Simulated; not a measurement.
# Mn2V4O8, PBE +U: a self-consistent calculation at fixed positions

Program: an electronic-structure code (development build), plane waves with its own PAW datasets. The cell matches entry 9014940 of the Crystallography Open Database, at 1.050 times its volume per atom.

## Input

Lengths are in Å, energies in eV and positions fractional. Keys for the starting density, mixing and convergence are left out.

```yaml
crystal:
  lattice:
    - [0.0, 4.32958218, 4.32958218]
    - [4.32958218, 0.0, 4.32958218]
    - [4.32958218, 4.32958218, 0.0]
  atoms:
    - { symbol: Mn, position: [0.0, 0.0, 0.0] }
    - { symbol: Mn, position: [0.25, 0.25, 0.25] }
    - { symbol: V, position: [0.625, 0.625, 0.625] }
    - { symbol: V, position: [0.125, 0.625, 0.625] }
    - { symbol: V, position: [0.625, 0.625, 0.125] }
    - { symbol: V, position: [0.625, 0.125, 0.625] }
    - { symbol: O, position: [0.3883, 0.3883, 0.3883] }
    - { symbol: O, position: [0.4149, 0.8617, 0.8617] }
    - { symbol: O, position: [0.3883, 0.3883, 0.8351] }
    - { symbol: O, position: [0.8617, 0.4149, 0.8617] }
    - { symbol: O, position: [0.8351, 0.3883, 0.3883] }
    - { symbol: O, position: [0.8617, 0.8617, 0.8617] }
    - { symbol: O, position: [0.3883, 0.8351, 0.3883] }
    - { symbol: O, position: [0.8617, 0.8617, 0.4149] }
kpoints:
  mp_grid: { grid: [4, 4, 4], shift: [0.0, 0.0, 0.0] }
magnetization:
  spin_polarized: true
scf:
  occupations: { method: fermi_dirac }
hamiltonian:
  pseudopotentials: { kind: paw }
  xc: pbe
  hubbard:
    projectors: all-electron-ortho-atomic
    sites:
      - { species: Mn, l: d, u_eff: 6.94 }
      - { species: V, l: d, u_eff: 1.73 }
basis:
  ecutwfc: 420
```

## Result

- Free energy: -23988.1710 eV per cell, -1713.4408 eV per atom (its zero depends on the PAW datasets)
- Energy extrapolated to zero smearing: -23988.1680 eV per cell
- Valence electrons: 130
- k-points at the start of the run: 36 (the crystal's symmetry wasn't imposed)
- Spin: collinear
- Total spin moment of the cell: about 0.0 μB

Electrons near each atom are the smooth valence density's integral over a sphere (radii in Å: Mn 1.40, V 1.40, O 0.95). The spheres may overlap, only waves up to 11 Å⁻¹ are summed, and the values aren't ionic charges. The spin moments are the program's own, from other spheres that don't overlap.

| Atom | Electrons | Spin moment, μB |
|---|---|---|
| Mn 1 | 14.17 | 4.14 |
| Mn 2 | 14.17 | -4.14 |
| V 3 | 12.55 | 1.52 |
| V 4 | 12.55 | -1.52 |
| V 5 | 12.56 | 1.53 |
| V 6 | 12.56 | -1.53 |
| O 7 | 5.74 | 0.01 |
| O 8 | 5.74 | -0.01 |
| O 9 | 5.74 | -0.01 |
| O 10 | 5.74 | 0.01 |
| O 11 | 5.74 | -0.02 |
| O 12 | 5.74 | 0.02 |
| O 13 | 5.74 | 0.00 |
| O 14 | 5.74 | 0.00 |

Long-wave Fourier components of the smooth valence density, as its integral over the cell times exp(-iG·r), in electrons:

| h k l | d, Å | Re | Im |
|---|---|---|---|
| 0 0 1 | 4.999 | -6.28 | 6.28 |
| 0 1 0 | 4.999 | -6.28 | 6.28 |
| 1 0 0 | 4.999 | -6.25 | 6.25 |
| 1 1 1 | 4.999 | -6.26 | -6.25 |
| 0 1 1 | 4.330 | 0.00 | -0.03 |
| 1 2 1 | 3.062 | 21.8 | 0.00 |
| 2 1 1 | 3.062 | 21.9 | 0.00 |
| 0 1 -1 | 3.062 | 21.8 | 0.00 |
| 1 0 -1 | 3.062 | 21.8 | 0.00 |
| 1 1 2 | 3.062 | 21.9 | 0.00 |
| 1 -1 0 | 3.062 | 21.9 | 0.00 |
| 1 1 -1 | 2.611 | 19.0 | -19.0 |
| 1 2 0 | 2.611 | 19.0 | 19.0 |
| 1 2 2 | 2.611 | 19.0 | -19.0 |

This state isn't known to be the ground state.
